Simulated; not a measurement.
# Cu4La3MoMg2, r2SCAN: a self-consistent calculation at fixed positions

Program: an electronic-structure code (development build), plane waves with its own PAW datasets. The cell is a crystal's, with a point defect. It was generated, and needn't be a real material.

## Input

Lengths are in Å, energies in eV and positions fractional. Keys for the starting density, mixing and convergence are left out.

```yaml
crystal:
  lattice:
    - [7.673328, -0.124745, 0.086381]
    - [-0.124745, 7.669162, -0.014645]
    - [0.04322, -0.007328, 3.801537]
  atoms:
    - { symbol: Cu, position: [0.373007, 0.871209, 0.968901] }
    - { symbol: Cu, position: [0.147077, 0.385101, 0.042584] }
    - { symbol: Cu, position: [0.604188, 0.139773, 0.068069] }
    - { symbol: Cu, position: [0.885203, 0.62541, 0.950031] }
    - { symbol: La, position: [0.170417, 0.634572, 0.527319] }
    - { symbol: Mo, position: [0.331442, 0.169508, 0.477099] }
    - { symbol: La, position: [0.819846, 0.311169, 0.517613] }
    - { symbol: La, position: [0.645338, 0.839204, 0.475755] }
    - { symbol: Mg, position: [0.980864, 0.015729, 0.986057] }
    - { symbol: Mg, position: [0.475042, 0.476462, 0.980478] }
kpoints:
  mp_grid: { grid: [3, 3, 5], shift: [0.0, 0.5, 0.0] }
magnetization:
  spin_polarized: false
scf:
  occupations: { method: gaussian, width: 0.0103 }
  lower_state_search: "off"
hamiltonian:
  pseudopotentials: { kind: paw }
  xc: r2scan
basis:
  ecutwfc: 500
```

## Result

- Free energy: -54136.8208 eV per cell, -5413.6821 eV per atom (its zero depends on the PAW datasets)
- Energy extrapolated to zero smearing: -54136.8205 eV per cell
- Valence electrons: 143
- k-points at the start of the run: 23
- Spin: not polarised

Electrons near each atom are the smooth valence density's integral over a sphere (radii in Å: Cu 1.40, La 1.40, Mo 1.40, Mg 1.40). The spheres may overlap, only waves up to 11 Å⁻¹ are summed, and the values aren't ionic charges.

| Atom | Electrons |
|---|---|
| Cu 1 | 18.53 |
| Cu 2 | 18.66 |
| Cu 3 | 18.69 |
| Cu 4 | 18.53 |
| La 5 | 8.39 |
| Mo 6 | 12.17 |
| La 7 | 8.28 |
| La 8 | 8.25 |
| Mg 9 | 8.88 |
| Mg 10 | 8.98 |

Long-wave Fourier components of the smooth valence density, as its integral over the cell times exp(-iG·r), in electrons:

| h k l | d, Å | Re | Im |
|---|---|---|---|
| 1 0 0 | 7.669 | -5.97 | -8.33 |
| 0 1 0 | 7.666 | -0.79 | -7.21 |
| 1 -1 0 | 5.512 | -23.6 | -2.00 |
| 1 1 0 | 5.336 | -28.5 | 8.42 |
| 2 0 0 | 3.834 | 3.49 | 7.60 |
| 0 2 0 | 3.833 | 1.23 | -3.82 |
| 0 0 1 | 3.801 | 50.5 | -1.83 |
| 2 -1 0 | 3.475 | 30.1 | 0.40 |
| 1 -2 0 | 3.474 | -20.0 | 1.33 |
| 1 0 1 | 3.436 | 0.60 | 4.41 |
| 0 1 -1 | 3.410 | 9.79 | 7.63 |
| 0 1 1 | 3.401 | -17.4 | -1.04 |
| 2 1 0 | 3.386 | -21.6 | 6.23 |
| 1 2 0 | 3.385 | 32.0 | -8.02 |

This state isn't known to be the ground state.
